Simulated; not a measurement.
# Cu2Ir4S7Se, r2SCAN: a self-consistent calculation at fixed positions

Program: an electronic-structure code (development build), plane waves with its own PAW datasets. The cell is a crystal's, with a point defect. It was generated, and needn't be a real material.

## Input

Lengths are in Å, energies in eV and positions fractional. Keys for the starting density, mixing and convergence are left out.

```yaml
crystal:
  lattice:
    - [0.094031, 4.774101, 4.776715]
    - [4.868171, -0.010931, 4.881677]
    - [4.819188, 4.83008, 0.038052]
  atoms:
    - { symbol: Cu, position: [0.002383, 0.0436, 0.962176] }
    - { symbol: Cu, position: [0.216502, 0.275354, 0.221864] }
    - { symbol: Ir, position: [0.6026, 0.614293, 0.658806] }
    - { symbol: Ir, position: [0.046865, 0.62549, 0.715345] }
    - { symbol: Ir, position: [0.629525, 0.574091, 0.14301] }
    - { symbol: Ir, position: [0.631757, 0.113246, 0.642521] }
    - { symbol: S, position: [0.384776, 0.351043, 0.409289] }
    - { symbol: S, position: [0.406075, 0.864999, 0.892694] }
    - { symbol: S, position: [0.357025, 0.430599, 0.864056] }
    - { symbol: S, position: [0.82988, 0.439942, 0.875106] }
    - { symbol: S, position: [0.856034, 0.425906, 0.337572] }
    - { symbol: S, position: [0.888398, 0.870185, 0.860786] }
    - { symbol: S, position: [0.325433, 0.865486, 0.414517] }
    - { symbol: Se, position: [0.877002, 0.840039, 0.414537] }
kpoints:
  mp_grid: { grid: [4, 3, 3], shift: [0.5, 0.5, 0.5] }
magnetization:
  spin_polarized: false
scf:
  occupations: { method: fermi_dirac }
  lower_state_search: "off"
hamiltonian:
  pseudopotentials: { kind: paw }
  xc: r2scan
total_charge: -2
basis:
  ecutwfc: 500
```

## Result

- Free energy: -72845.1156 eV per cell, -5203.2225 eV per atom (its zero depends on the PAW datasets)
- Energy extrapolated to zero smearing: -72845.0737 eV per cell
- Valence electrons: 166
- k-points at the start of the run: 18
- Spin: not polarised

Electrons near each atom are the smooth valence density's integral over a sphere (radii in Å: Cu 1.40, Ir 1.40, S 1.32, Se 1.40). The spheres may overlap, only waves up to 11 Å⁻¹ are summed, and the values aren't ionic charges.

| Atom | Electrons |
|---|---|
| Cu 1 | 18.99 |
| Cu 2 | 19.51 |
| Ir 3 | 16.85 |
| Ir 4 | 17.43 |
| Ir 5 | 17.10 |
| Ir 6 | 16.46 |
| S 7 | 5.71 |
| S 8 | 5.87 |
| S 9 | 6.29 |
| S 10 | 7.18 |
| S 11 | 6.22 |
| S 12 | 6.48 |
| S 13 | 5.56 |
| Se 14 | 15.68 |

Long-wave Fourier components of the smooth valence density, as its integral over the cell times exp(-iG·r), in electrons:

| h k l | d, Å | Re | Im |
|---|---|---|---|
| 0 1 0 | 5.611 | -7.45 | 7.55 |
| 1 1 1 | 5.594 | -2.06 | -12.9 |
| 0 0 1 | 5.535 | -0.46 | 10.2 |
| 1 0 0 | 5.450 | 10.0 | 15.1 |
| 1 1 0 | 4.808 | -3.08 | 2.83 |
| 1 0 1 | 4.807 | -2.09 | -11.1 |
| 0 1 1 | 4.795 | -15.4 | -7.54 |
| 1 2 1 | 3.447 | 36.9 | -0.20 |
| 0 1 -1 | 3.424 | 19.5 | -14.2 |
| 1 1 2 | 3.411 | 18.8 | 5.06 |
| 1 -1 0 | 3.378 | 38.7 | -3.09 |
| 2 1 1 | 3.376 | 38.5 | 2.48 |
| 1 0 -1 | 3.346 | 26.1 | -9.02 |
| 1 2 0 | 2.932 | 17.1 | 26.9 |

This state isn't known to be the ground state.
